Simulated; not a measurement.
# Fe2Cl2O2, a composed functional: a self-consistent calculation at fixed positions

Program: an electronic-structure code (development build), plane waves with its own PAW datasets. The cell is strained, with displaced atoms. It was generated, and needn't be a real material.

## Input

Lengths are in Å, energies in eV and positions fractional. Keys for the starting density, mixing and convergence are left out.

```yaml
crystal:
  lattice:
    - [3.851385, -0.016392, -0.119901]
    - [-0.03344, 7.696478, -0.237163]
    - [-0.105512, -0.102306, 3.383539]
  atoms:
    - { symbol: Fe, position: [0.974278, 0.112986, 0.508329], spin: 4.0 }
    - { symbol: Fe, position: [0.51795, 0.880954, 0.996341], spin: 4.0 }
    - { symbol: Cl, position: [0.039098, 0.295431, 0.06319], spin: 0.0 }
    - { symbol: Cl, position: [0.506361, 0.700414, 0.470475], spin: 0.0 }
    - { symbol: O, position: [0.018868, 0.893146, 0.972331], spin: 0.0 }
    - { symbol: O, position: [0.516219, 0.096127, 0.485715], spin: 0.0 }
kpoints:
  mp_grid: { grid: [5, 3, 5], shift: [0, 0, 0] }
magnetization:
  spin_polarized: true
scf:
  occupations: { method: fermi_dirac, width: 0.0135 }
hamiltonian:
  pseudopotentials: { kind: paw }
  xc:
    exchange: hjs_pbesol
    correlation: pbesol
    exx: { coeff: 0.221, omega: 0.226 }
basis:
  ecutwfc: 420
```

## Result

- Free energy: -12169.6792 eV per cell, -2028.2799 eV per atom (its zero depends on the PAW datasets)
- Energy extrapolated to zero smearing: -12169.6792 eV per cell
- Valence electrons: 58
- k-points at the start of the run: 38
- Spin: collinear
- Total spin moment of the cell: about 10.0 μB

Electrons near each atom are the smooth valence density's integral over a sphere (radii in Å: Fe 1.40, Cl 1.28, O 0.95). The spheres may overlap, only waves up to 11 Å⁻¹ are summed, and the values aren't ionic charges. The spin moments are the program's own, from other spheres that don't overlap.

| Atom | Electrons | Spin moment, μB |
|---|---|---|
| Fe 1 | 15.92 | 3.64 |
| Fe 2 | 15.77 | 3.84 |
| Cl 3 | 6.37 | 0.20 |
| Cl 4 | 6.38 | 0.22 |
| O 5 | 5.67 | 0.47 |
| O 6 | 5.71 | 0.45 |

Long-wave Fourier components of the smooth valence density, as its integral over the cell times exp(-iG·r), in electrons:

| h k l | d, Å | Re | Im |
|---|---|---|---|
| 0 1 0 | 7.685 | 27.7 | 0.69 |
| 1 0 0 | 3.846 | -0.19 | 2.44 |
| 0 2 0 | 3.843 | -1.94 | 0.10 |
| 1 -1 0 | 3.455 | 0.31 | 20.4 |
| 1 1 0 | 3.423 | 0.07 | -15.0 |
| 0 0 1 | 3.374 | -0.30 | -1.06 |
| 0 1 -1 | 3.162 | 0.91 | 12.2 |
| 0 1 1 | 3.022 | -1.58 | 15.2 |
| 1 -2 0 | 2.734 | -1.61 | 10.5 |
| 1 2 0 | 2.703 | 2.07 | -8.68 |
| 1 0 -1 | 2.619 | -6.77 | -2.96 |
| 0 2 -1 | 2.616 | -0.79 | 29.5 |
| 0 3 0 | 2.562 | -10.3 | -0.79 |
| 1 1 -1 | 2.510 | -11.1 | -2.34 |

This state isn't known to be the ground state.
